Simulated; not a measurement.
# Co4C4O12, PBE +U: a self-consistent calculation at fixed positions

Program: an electronic-structure code (development build), plane waves with its own PAW datasets. The cell is a known structure type with other elements put in, at an estimated volume. It was generated, and needn't be a real material.

## Input

Lengths are in Å, energies in eV and positions fractional. Keys for the starting density, mixing and convergence are left out.

```yaml
crystal:
  lattice:
    - [0.0, 8.09585084, 0.0]
    - [-4.67414372, 5.39723085, 4.98948461]
    - [0.0, 5.39723085, 4.98948461]
  atoms:
    - { symbol: Co, position: [0.0, 0.0, 0.0], spin: 3.0 }
    - { symbol: Co, position: [0.5, 0.5, 0.5], spin: 3.0 }
    - { symbol: Co, position: [0.0, 0.0, 0.5], spin: -3.0 }
    - { symbol: Co, position: [0.5, 0.5, 0.0], spin: -3.0 }
    - { symbol: C, position: [0.0, 0.5, 0.25] }
    - { symbol: C, position: [0.5, 0.0, 0.75] }
    - { symbol: C, position: [0.0, 0.5, 0.75] }
    - { symbol: C, position: [0.5, 0.0, 0.25] }
    - { symbol: O, position: [0.0, 0.2203, 0.5297] }
    - { symbol: O, position: [0.5, 0.7203, 0.0297] }
    - { symbol: O, position: [0.13985, 0.63985, 0.11015] }
    - { symbol: O, position: [0.63985, 0.13985, 0.61015] }
    - { symbol: O, position: [0.36015, 0.13985, 0.61015] }
    - { symbol: O, position: [0.86015, 0.63985, 0.11015] }
    - { symbol: O, position: [0.0, 0.7797, 0.4703] }
    - { symbol: O, position: [0.5, 0.2797, 0.9703] }
    - { symbol: O, position: [0.36015, 0.86015, 0.38985] }
    - { symbol: O, position: [0.86015, 0.36015, 0.88985] }
    - { symbol: O, position: [0.13985, 0.36015, 0.88985] }
    - { symbol: O, position: [0.63985, 0.86015, 0.38985] }
kpoints:
  mp_grid: { grid: [4, 4, 5], shift: [0.0, 0.0, 0.0] }
magnetization:
  spin_polarized: true
scf:
  occupations: { method: tetrahedron }
hamiltonian:
  pseudopotentials: { kind: paw }
  xc: pbe
  hubbard:
    projectors: all-electron-ortho-atomic
    sites: [{ species: Co, l: d, u: 2.59, j: 0.96 }]
basis:
  ecutwfc: 420
```

## Result

- Free energy: -28309.8022 eV per cell, -1415.4901 eV per atom (its zero depends on the PAW datasets)
- Valence electrons: 156
- k-points at the start of the run: 42 (the crystal's symmetry wasn't imposed)
- Spin: collinear
- Total spin moment of the cell: about 0.0 μB

Electrons near each atom are the smooth valence density's integral over a sphere (radii in Å: Co 1.39, C 1.06, O 0.95). The spheres may overlap, only waves up to 11 Å⁻¹ are summed, and the values aren't ionic charges. The spin moments are the program's own, from other spheres that don't overlap.

| Atom | Electrons | Spin moment, μB |
|---|---|---|
| Co 1 | 16.36 | 2.56 |
| Co 2 | 16.36 | 2.56 |
| Co 3 | 16.36 | -2.56 |
| Co 4 | 16.36 | -2.56 |
| C 5 | 5.67 | 0.00 |
| C 6 | 5.67 | 0.00 |
| C 7 | 5.67 | 0.00 |
| C 8 | 5.67 | 0.00 |
| O 9 | 5.96 | 0.00 |
| O 10 | 5.96 | 0.00 |
| O 11 | 5.96 | 0.00 |
| O 12 | 5.96 | 0.00 |
| O 13 | 5.96 | 0.00 |
| O 14 | 5.96 | 0.00 |
| O 15 | 5.96 | 0.00 |
| O 16 | 5.96 | 0.00 |
| O 17 | 5.96 | 0.00 |
| O 18 | 5.96 | 0.00 |
| O 19 | 5.96 | 0.00 |
| O 20 | 5.96 | 0.00 |

Long-wave Fourier components of the smooth valence density, as its integral over the cell times exp(-iG·r), in electrons:

| h k l | d, Å | Re | Im |
|---|---|---|---|
| 1 1 0 | 3.561 | 31.8 | 0.00 |
| 1 -1 0 | 3.561 | 31.8 | 0.00 |
| 2 2 2 | 3.561 | 31.8 | 0.00 |
| 2 0 0 | 2.748 | 65.2 | 0.00 |
| 1 1 2 | 2.748 | 65.2 | 0.00 |
| 1 3 2 | 2.748 | 65.2 | 0.00 |
| 0 2 2 | 2.495 | -7.96 | 0.00 |
| 0 2 0 | 2.337 | 29.6 | 0.00 |
| 3 1 2 | 2.337 | 29.6 | 0.00 |
| 3 3 2 | 2.337 | 29.6 | 0.00 |
| 0 1 -1 | 2.116 | -30.3 | 0.00 |
| 0 3 1 | 2.116 | 30.3 | 0.00 |
| 3 0 1 | 2.116 | -30.3 | 0.00 |
| 3 2 1 | 2.116 | 30.3 | 0.00 |

This state isn't known to be the ground state.
